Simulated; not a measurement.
# Co3SmB2, r2SCAN +U: a self-consistent calculation at fixed positions

Program: an electronic-structure code (development build), plane waves with its own PAW datasets. The cell matches entry 1540132 of the Crystallography Open Database, at 1.045 times its volume per atom.

## Input

Lengths are in Å, energies in eV and positions fractional. Keys for the starting density, mixing and convergence are left out.

```yaml
crystal:
  lattice:
    - [5.18485999, 0.0, 0.0]
    - [-2.59243, 4.49022066, 0.0]
    - [0.0, 0.0, 3.03887587]
  atoms:
    - { symbol: Co, position: [0.5, 0.0, 0.5] }
    - { symbol: Co, position: [0.5, 0.5, 0.5] }
    - { symbol: Co, position: [0.0, 0.5, 0.5] }
    - { symbol: Sm, position: [0.0, 0.0, 0.0] }
    - { symbol: B, position: [0.3333, 0.6667, 0.0] }
    - { symbol: B, position: [0.6666, 0.3333, 0.0] }
kpoints:
  mp_grid: { grid: [4, 4, 6], shift: [0.0, 0.0, 0.5] }
magnetization:
  spin_polarized: false
scf:
  occupations: { method: gaussian, width: 0.01 }
hamiltonian:
  pseudopotentials: { kind: paw }
  xc: r2scan
  hubbard:
    projectors: all-electron-ortho-atomic
    sites:
      - { species: Co, l: d, u_eff: 2.0 }
      - { species: Sm, l: f, u_eff: 3.94 }
basis:
  ecutwfc: 500
```

## Result

- Free energy: -23956.3082 eV per cell, -3992.7180 eV per atom (its zero depends on the PAW datasets)
- Energy extrapolated to zero smearing: -23956.3080 eV per cell
- Valence electrons: 73
- k-points at the start of the run: 48 (the crystal's symmetry wasn't imposed)
- Spin: not polarised

Electrons near each atom are the smooth valence density's integral over a sphere (radii in Å: Co 1.39, Sm 1.40, B 1.15). The spheres may overlap, only waves up to 11 Å⁻¹ are summed, and the values aren't ionic charges.

| Atom | Electrons |
|---|---|
| Co 1 | 17.17 |
| Co 2 | 17.17 |
| Co 3 | 17.17 |
| Sm 4 | 13.89 |
| B 5 | 2.82 |
| B 6 | 2.82 |

Eigenvalues of the Hubbard occupation matrices (for one spin):

- Co 1 3d: 0.66 0.70 0.78 0.89 0.91
- Co 2 3d: 0.67 0.71 0.77 0.89 0.91
- Co 3 3d: 0.68 0.71 0.77 0.88 0.91
- Sm 4 4f: 0.01 0.01 0.01 0.01 0.84 0.97 0.98

Long-wave Fourier components of the smooth valence density, as its integral over the cell times exp(-iG·r), in electrons:

| h k l | d, Å | Re | Im |
|---|---|---|---|
| 0 1 0 | 4.490 | -5.08 | 0.00 |
| 1 -1 0 | 4.490 | -5.07 | 0.00 |
| 1 0 0 | 4.490 | -5.07 | 0.00 |
| 0 0 1 | 3.039 | -26.6 | 0.00 |
| 1 -2 0 | 2.592 | -2.25 | 0.00 |
| 1 1 0 | 2.592 | -2.25 | 0.00 |
| 2 -1 0 | 2.592 | -2.26 | 0.00 |
| 0 1 1 | 2.517 | 17.7 | 0.00 |
| 0 1 -1 | 2.517 | 17.7 | 0.00 |
| 1 -1 1 | 2.517 | 17.7 | 0.00 |
| 1 -1 -1 | 2.517 | 17.7 | 0.00 |
| 1 0 1 | 2.517 | 17.7 | 0.00 |
| 1 0 -1 | 2.517 | 17.7 | 0.00 |
| 0 2 0 | 2.245 | 36.9 | 0.00 |

This state isn't known to be the ground state.
